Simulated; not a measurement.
# VNi2Al3P3, a composed functional: a self-consistent calculation at fixed positions

Program: an electronic-structure code (development build), plane waves with its own PAW datasets. The cell is a stack of two films. It was generated, and needn't be a real material.

## Input

Lengths are in Å, energies in eV and positions fractional. Keys for the starting density, mixing and convergence are left out.

```yaml
crystal:
  lattice:
    - [3.874517, -0.039473, -0.007739]
    - [1.544089, 3.183177, -0.061739]
    - [-0.022552, -0.214073, 11.936267]
  atoms:
    - { symbol: V, position: [0.240162, 0.356846, 0.107119] }
    - { symbol: Ni, position: [0.829688, 0.077432, 0.042861] }
    - { symbol: Ni, position: [0.647561, 0.637077, 0.174275] }
    - { symbol: Al, position: [0.35409, 0.100314, 0.331537] }
    - { symbol: Al, position: [0.684527, 0.421498, 0.583588] }
    - { symbol: Al, position: [0.016036, 0.775215, 0.82765] }
    - { symbol: P, position: [0.680542, 0.447967, 0.381376] }
    - { symbol: P, position: [0.988378, 0.779763, 0.628746] }
    - { symbol: P, position: [0.361762, 0.077581, 0.881775] }
kpoints:
  mp_grid: { grid: [5, 6, 2], shift: [0.5, 0.5, 0.0] }
magnetization:
  spin_polarized: false
scf:
  occupations: { method: fermi_dirac }
  lower_state_search: "off"
hamiltonian:
  pseudopotentials: { kind: paw }
  xc: { exchange: { rpbe: 0.35, pbe: 0.65 }, correlation: lyp }
basis:
  ecutwfc: 420
```

## Result

- Free energy: -18489.3100 eV per cell, -2054.3678 eV per atom (its zero depends on the PAW datasets)
- Energy extrapolated to zero smearing: -18489.2314 eV per cell
- Valence electrons: 73
- k-points at the start of the run: 30
- Spin: not polarised

Electrons near each atom are the smooth valence density's integral over a sphere (radii in Å: V 1.40, Ni 1.38, Al 1.40, P 1.39). The spheres may overlap, only waves up to 11 Å⁻¹ are summed, and the values aren't ionic charges.

| Atom | Electrons |
|---|---|
| V 1 | 12.56 |
| Ni 2 | 17.91 |
| Ni 3 | 18.01 |
| Al 4 | 2.61 |
| Al 5 | 2.66 |
| Al 6 | 2.60 |
| P 7 | 4.99 |
| P 8 | 5.01 |
| P 9 | 4.87 |

Long-wave Fourier components of the smooth valence density, as its integral over the cell times exp(-iG·r), in electrons:

| h k l | d, Å | Re | Im |
|---|---|---|---|
| 0 0 1 | 11.930 | 29.3 | -23.4 |
| 0 0 2 | 5.965 | 6.45 | -27.7 |
| 0 0 3 | 3.977 | -6.72 | -14.8 |
| 1 0 0 | 3.503 | -1.37 | 15.8 |
| 1 0 1 | 3.372 | 11.7 | 14.8 |
| 1 0 -1 | 3.350 | -7.71 | -0.88 |
| 0 1 0 | 3.197 | -1.75 | -2.30 |
| 0 1 -1 | 3.117 | 4.82 | -17.8 |
| 1 1 0 | 3.116 | 1.36 | -1.19 |
| 0 1 1 | 3.061 | 7.64 | 2.55 |
| 1 0 2 | 3.037 | 17.8 | 1.79 |
| 1 1 -1 | 3.033 | 11.0 | 1.93 |
| 1 0 -2 | 3.005 | 2.32 | 3.60 |
| 1 1 1 | 2.997 | -7.20 | 7.24 |

This state isn't known to be the ground state.
